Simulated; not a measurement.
# Al3Si2Ru2, PBE: a self-consistent calculation at fixed positions

Program: an electronic-structure code (development build), plane waves with its own PAW datasets. The cell is a known structure type with other elements put in, then strained and with its atoms displaced. It was generated, and needn't be a real material.

## Input

Lengths are in Å, energies in eV and positions fractional. Keys for the starting density, mixing and convergence are left out.

```yaml
crystal:
  lattice:
    - [0.02564, 3.703568, 0.040734]
    - [4.664987, -1.819466, -0.080627]
    - [1.246017, -0.057278, -5.959652]
  atoms:
    - { symbol: Al, position: [0.011569, 0.036253, 0.014178] }
    - { symbol: Al, position: [0.297031, 0.595329, 0.864531] }
    - { symbol: Al, position: [0.763754, 0.44729, 0.102689] }
    - { symbol: Si, position: [0.090152, 0.172017, 0.347413] }
    - { symbol: Si, position: [0.863915, 0.83087, 0.629114] }
    - { symbol: Ru, position: [0.560301, 0.266385, 0.642395] }
    - { symbol: Ru, position: [0.393902, 0.723227, 0.337197] }
kpoints:
  mp_grid: { grid: [5, 4, 3], shift: [0.5, 0.5, 0.0] }
magnetization:
  spin_polarized: false
scf:
  occupations: { method: fermi_dirac }
  lower_state_search: "off"
hamiltonian:
  pseudopotentials: { kind: paw }
  xc: pbe
basis:
  ecutwfc: 420
```

## Result

- Free energy: -14639.2519 eV per cell, -2091.3217 eV per atom (its zero depends on the PAW datasets)
- Energy extrapolated to zero smearing: -14639.1690 eV per cell
- Valence electrons: 49
- k-points at the start of the run: 30
- Spin: not polarised

Electrons near each atom are the smooth valence density's integral over a sphere (radii in Å: Al 1.40, Si 1.40, Ru 1.40). The spheres may overlap, only waves up to 11 Å⁻¹ are summed, and the values aren't ionic charges.

| Atom | Electrons |
|---|---|
| Al 1 | 2.39 |
| Al 2 | 2.56 |
| Al 3 | 2.52 |
| Si 4 | 4.03 |
| Si 5 | 3.91 |
| Ru 6 | 15.07 |
| Ru 7 | 15.12 |

Long-wave Fourier components of the smooth valence density, as its integral over the cell times exp(-iG·r), in electrons:

| h k l | d, Å | Re | Im |
|---|---|---|---|
| 0 0 1 | 5.942 | -14.7 | -1.19 |
| 0 1 0 | 4.566 | -2.46 | -0.12 |
| 0 1 1 | 4.074 | 16.1 | 1.48 |
| 1 0 0 | 3.453 | -15.6 | -2.44 |
| 1 -1 0 | 3.410 | -4.99 | -0.25 |
| 0 1 -1 | 3.291 | -14.2 | 0.43 |
| 1 -1 -1 | 3.096 | -12.0 | -0.59 |
| 1 0 1 | 3.069 | 0.77 | -0.38 |
| 0 0 2 | 2.971 | -6.32 | -0.99 |
| 1 0 -1 | 2.909 | 16.9 | 1.62 |
| 1 -1 1 | 2.836 | 16.7 | 2.99 |
| 0 1 2 | 2.782 | -14.6 | -2.61 |
| 1 1 0 | 2.373 | 8.76 | 1.47 |
| 1 -1 -2 | 2.362 | 14.9 | -0.25 |

This state isn't known to be the ground state.
